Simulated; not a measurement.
# Al2YbGe2, r2SCAN with spin-orbit coupling: a self-consistent calculation at fixed positions

Program: an electronic-structure code (development build), plane waves with its own PAW datasets. The cell is a known structure type with other elements put in, then strained and with its atoms displaced. It was generated, and needn't be a real material.

## Input

Lengths are in Å, energies in eV and positions fractional. Keys for the starting density, mixing and convergence are left out.

```yaml
crystal:
  lattice:
    - [4.217927, 0.001419, 0.002464]
    - [-2.107735, 3.651692, 0.000229]
    - [0.003917, 0.002682, 6.70944]
  atoms:
    - { symbol: Al, position: [0.364082, 0.697706, 0.616499] }
    - { symbol: Al, position: [0.680936, 0.359147, 0.389084] }
    - { symbol: Yb, position: [0.952986, 0.987905, 0.05634], spin: 1, spin_axis: [0.00058, 0.0004, 1.0] }
    - { symbol: Ge, position: [0.401803, 0.689105, 0.244158] }
    - { symbol: Ge, position: [0.697151, 0.338269, 0.737554] }
kpoints:
  mp_grid: { grid: [5, 5, 3], shift: [0.0, 0.0, 0.0] }
magnetization:
  noncollinear: true
  spin_orbit: true
scf:
  occupations: { method: fermi_dirac }
hamiltonian:
  pseudopotentials: { kind: paw_fr }
  xc: r2scan
basis:
  ecutwfc: 500
```

## Result

- Free energy: -23463.8200 eV per cell, -4692.7640 eV per atom (its zero depends on the PAW datasets)
- Energy extrapolated to zero smearing: -23463.7549 eV per cell
- Valence electrons: 58
- k-points at the start of the run: 75
- Spin: spinor wavefunctions, with every site's spin moment under 0.01 μB

Electrons near each atom are the smooth valence density's integral over a sphere (radii in Å: Al 1.40, Yb 1.40, Ge 1.40). The spheres may overlap, only waves up to 11 Å⁻¹ are summed, and the values aren't ionic charges.

| Atom | Electrons |
|---|---|
| Al 1 | 2.19 |
| Al 2 | 2.26 |
| Yb 3 | 22.15 |
| Ge 4 | 13.50 |
| Ge 5 | 13.28 |

Long-wave Fourier components of the smooth valence density, as its integral over the cell times exp(-iG·r), in electrons:

| h k l | d, Å | Re | Im |
|---|---|---|---|
| 0 0 1 | 6.709 | 16.7 | -7.53 |
| 1 0 0 | 3.654 | 3.98 | 9.48 |
| 0 1 0 | 3.652 | 7.47 | 2.39 |
| 1 -1 0 | 3.652 | 7.51 | 6.11 |
| 0 0 2 | 3.355 | -7.15 | -13.8 |
| 1 0 1 | 3.211 | 2.78 | 2.83 |
| 0 1 1 | 3.209 | 34.5 | -5.13 |
| 1 -1 1 | 3.208 | 34.8 | -5.35 |
| 1 0 -1 | 3.207 | 28.7 | 4.37 |
| 0 1 -1 | 3.207 | -1.09 | 9.52 |
| 1 -1 -1 | 3.207 | -1.82 | 14.4 |
| 1 0 2 | 2.473 | 23.7 | -7.89 |
| 0 1 2 | 2.472 | 18.8 | -8.44 |
| 1 -1 2 | 2.471 | 19.7 | -7.59 |

This state isn't known to be the ground state.
